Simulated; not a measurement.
# SbNiSm, a composed functional: a self-consistent calculation at fixed positions

Program: an electronic-structure code (development build), plane waves with its own PAW datasets. The cell is a known structure type with other elements put in, at an estimated volume. It was generated, and needn't be a real material.

## Input

Lengths are in Å, energies in eV and positions fractional. Keys for the starting density, mixing and convergence are left out.

```yaml
crystal:
  lattice:
    - [0.0, 3.190901, 3.190901]
    - [3.190901, 0.0, 3.190901]
    - [3.190901, 3.190901, 0.0]
  atoms:
    - { symbol: Sb, position: [0.0, 0.0, 0.0] }
    - { symbol: Ni, position: [0.25, 0.25, 0.25] }
    - { symbol: Sm, position: [0.5, 0.5, 0.5] }
kpoints:
  mp_grid: { grid: [5, 5, 5], shift: [0.0, 0.0, 0.0] }
magnetization:
  spin_polarized: false
scf:
  occupations: { method: cold, width: 0.0123 }
  lower_state_search: "off"
hamiltonian:
  pseudopotentials: { kind: paw }
  xc: { exchange: { b88: 0.59, rpbe: 0.41 }, correlation: lyp }
basis:
  ecutwfc: 420
```

## Result

- Free energy: -20598.8721 eV per cell, -6866.2907 eV per atom (its zero depends on the PAW datasets)
- Energy extrapolated to zero smearing: -20598.8715 eV per cell
- Valence electrons: 49
- k-points at the start of the run: 10
- Spin: not polarised

Electrons near each atom are the smooth valence density's integral over a sphere (radii in Å: Sb 1.40, Ni 1.38, Sm 1.40). The spheres may overlap, only waves up to 11 Å⁻¹ are summed, and the values aren't ionic charges.

| Atom | Electrons |
|---|---|
| Sb 1 | 13.32 |
| Ni 2 | 17.77 |
| Sm 3 | 13.86 |

Long-wave Fourier components of the smooth valence density, as the integral over the cell of the density times exp(-iG·r), in electrons:

| h k l | d, Å | Re | Im |
|---|---|---|---|
| 0 0 1 | 3.684 | 0.04 | -14.9 |
| 0 1 0 | 3.684 | 0.04 | -14.9 |
| 1 0 0 | 3.684 | 0.04 | -14.9 |
| 1 1 1 | 3.684 | 0.04 | 14.9 |
| 0 1 1 | 3.191 | 4.51 | 0.00 |
| 1 0 1 | 3.191 | 4.51 | 0.00 |
| 1 1 0 | 3.191 | 4.51 | 0.00 |
| 0 1 -1 | 2.256 | 24.4 | 0.00 |
| 1 0 -1 | 2.256 | 24.4 | 0.00 |
| 1 1 2 | 2.256 | 24.4 | 0.00 |
| 1 2 1 | 2.256 | 24.4 | 0.00 |
| 1 -1 0 | 2.256 | 24.4 | 0.00 |
| 2 1 1 | 2.256 | 24.4 | 0.00 |
| 0 1 2 | 1.924 | 0.81 | 10.1 |

A later search on this cell and these settings reached a state 45 meV per atom lower, so the state above isn't the ground state. Spin polarisation was switched off, and a magnetic state may lie much lower.
